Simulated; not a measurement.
# BrHoTe2, PBE: a self-consistent calculation at fixed positions

Program: an electronic-structure code (development build), plane waves with its own PAW datasets. The cell is a known structure type with other elements put in, at an estimated volume. It was generated, and needn't be a real material.

## Input

Lengths are in Å, energies in eV and positions fractional. Keys for the starting density, mixing and convergence are left out.

```yaml
crystal:
  lattice:
    - [4.433094, 0.0, 0.0]
    - [-2.216547, 3.839172, 0.0]
    - [-2.216547, 1.279724, 7.887593]
  atoms:
    - { symbol: Br, position: [0.0, 0.0, 0.0] }
    - { symbol: Ho, position: [0.5, 0.5, 0.5] }
    - { symbol: Te, position: [0.2401, 0.7599, 0.7203] }
    - { symbol: Te, position: [0.7599, 0.2401, 0.2797] }
kpoints:
  mp_grid: { grid: [5, 5, 3], shift: [0.5, 0.5, 0.5] }
magnetization:
  spin_polarized: false
scf:
  occupations: { method: fermi_dirac }
  lower_state_search: "off"
hamiltonian:
  pseudopotentials: { kind: paw }
  xc: pbe
basis:
  ecutwfc: 420
```

## Result

- Free energy: -28062.3202 eV per cell, -7015.5800 eV per atom (its zero depends on the PAW datasets)
- Energy extrapolated to zero smearing: -28061.9640 eV per cell
- Valence electrons: 60
- k-points at the start of the run: 24
- Spin: not polarised

Electrons near each atom are the smooth valence density's integral over a sphere (radii in Å: Br 1.40, Ho 1.40, Te 1.40). The spheres may overlap, only waves up to 11 Å⁻¹ are summed, and the values aren't ionic charges.

| Atom | Electrons |
|---|---|
| Br 1 | 5.89 |
| Ho 2 | 18.90 |
| Te 3 | 14.04 |
| Te 4 | 14.04 |

Long-wave Fourier components of the smooth valence density, as its integral over the cell times exp(-iG·r), in electrons:

| h k l | d, Å | Re | Im |
|---|---|---|---|
| 0 0 1 | 7.888 | -18.5 | 0.00 |
| 0 0 2 | 3.944 | -1.28 | 0.00 |
| 0 1 0 | 3.790 | -10.0 | 0.00 |
| 1 0 0 | 3.790 | -10.0 | 0.00 |
| 1 -1 -1 | 3.790 | -10.0 | 0.00 |
| 1 0 -1 | 3.652 | -2.58 | 0.00 |
| 0 1 1 | 3.652 | -2.58 | 0.00 |
| 1 -1 0 | 3.652 | -2.58 | 0.00 |
| 0 1 -1 | 3.220 | 36.6 | 0.00 |
| 1 0 1 | 3.220 | 36.6 | 0.00 |
| 1 -1 -2 | 3.220 | 36.6 | 0.00 |
| 0 1 2 | 2.982 | -4.90 | 0.00 |
| 1 0 -2 | 2.982 | -4.90 | 0.00 |
| 1 -1 1 | 2.982 | -4.90 | 0.00 |

This state isn't known to be the ground state.
